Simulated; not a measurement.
# O2Cu, a composed functional: a self-consistent calculation at fixed positions

Program: an electronic-structure code (development build), plane waves with its own PAW datasets. The cell is a known structure type with other elements put in, at an estimated volume. It was generated, and needn't be a real material.

## Input

Lengths are in Å, energies in eV and positions fractional. Keys for the starting density, mixing and convergence are left out.

```yaml
crystal:
  lattice:
    - [0.0, 2.279053, 2.279053]
    - [2.279053, 0.0, 2.279053]
    - [2.279053, 2.279053, 0.0]
  atoms:
    - { symbol: O, position: [0.25, 0.25, 0.25] }
    - { symbol: O, position: [0.75, 0.75, 0.75] }
    - { symbol: Cu, position: [0.0, 0.0, 0.0], spin: 1.0 }
kpoints:
  mp_grid: { grid: [7, 7, 7], shift: [0, 0, 0] }
magnetization:
  spin_polarized: true
scf:
  occupations: { method: fermi_dirac }
hamiltonian:
  pseudopotentials: { kind: paw }
  xc:
    exchange: hjs_pbesol
    correlation: pbesol
    exx: { coeff: 0.216, omega: 0.228 }
basis:
  ecutwfc: 420
```

## Result

- Free energy: -7715.1435 eV per cell, -2571.7145 eV per atom (its zero depends on the PAW datasets)
- Energy extrapolated to zero smearing: -7715.1355 eV per cell
- Valence electrons: 31
- k-points at the start of the run: 20
- Spin: collinear
- Total spin moment of the cell: about 3.0 μB

Electrons near each atom are the smooth valence density's integral over a sphere (radii in Å: O 0.95, Cu 1.40). The spheres may overlap, only waves up to 11 Å⁻¹ are summed, and the values aren't ionic charges. The spin moments are the program's own, from other spheres that don't overlap.

| Atom | Electrons | Spin moment, μB |
|---|---|---|
| O 1 | 5.62 | 1.00 |
| O 2 | 5.62 | 1.00 |
| Cu 3 | 19.86 | 0.99 |

Long-wave Fourier components of the smooth valence density, as its integral over the cell times exp(-iG·r), in electrons:

| h k l | d, Å | Re | Im |
|---|---|---|---|
| 0 0 1 | 2.632 | 13.5 | 0.00 |
| 0 1 0 | 2.632 | 13.5 | 0.00 |
| 1 0 0 | 2.632 | 13.5 | 0.00 |
| 1 1 1 | 2.632 | 13.5 | 0.00 |
| 0 1 1 | 2.279 | 5.45 | 0.00 |
| 1 0 1 | 2.279 | 5.45 | 0.00 |
| 1 1 0 | 2.279 | 5.45 | 0.00 |
| 1 1 2 | 1.611 | 13.5 | 0.00 |
| 1 -1 0 | 1.611 | 13.5 | 0.00 |
| 0 1 -1 | 1.611 | 13.5 | 0.00 |
| 1 0 -1 | 1.611 | 13.5 | 0.00 |
| 1 2 1 | 1.611 | 13.5 | 0.00 |
| 2 1 1 | 1.611 | 13.5 | 0.00 |
| 0 2 1 | 1.374 | 7.64 | 0.00 |

This state isn't known to be the ground state.
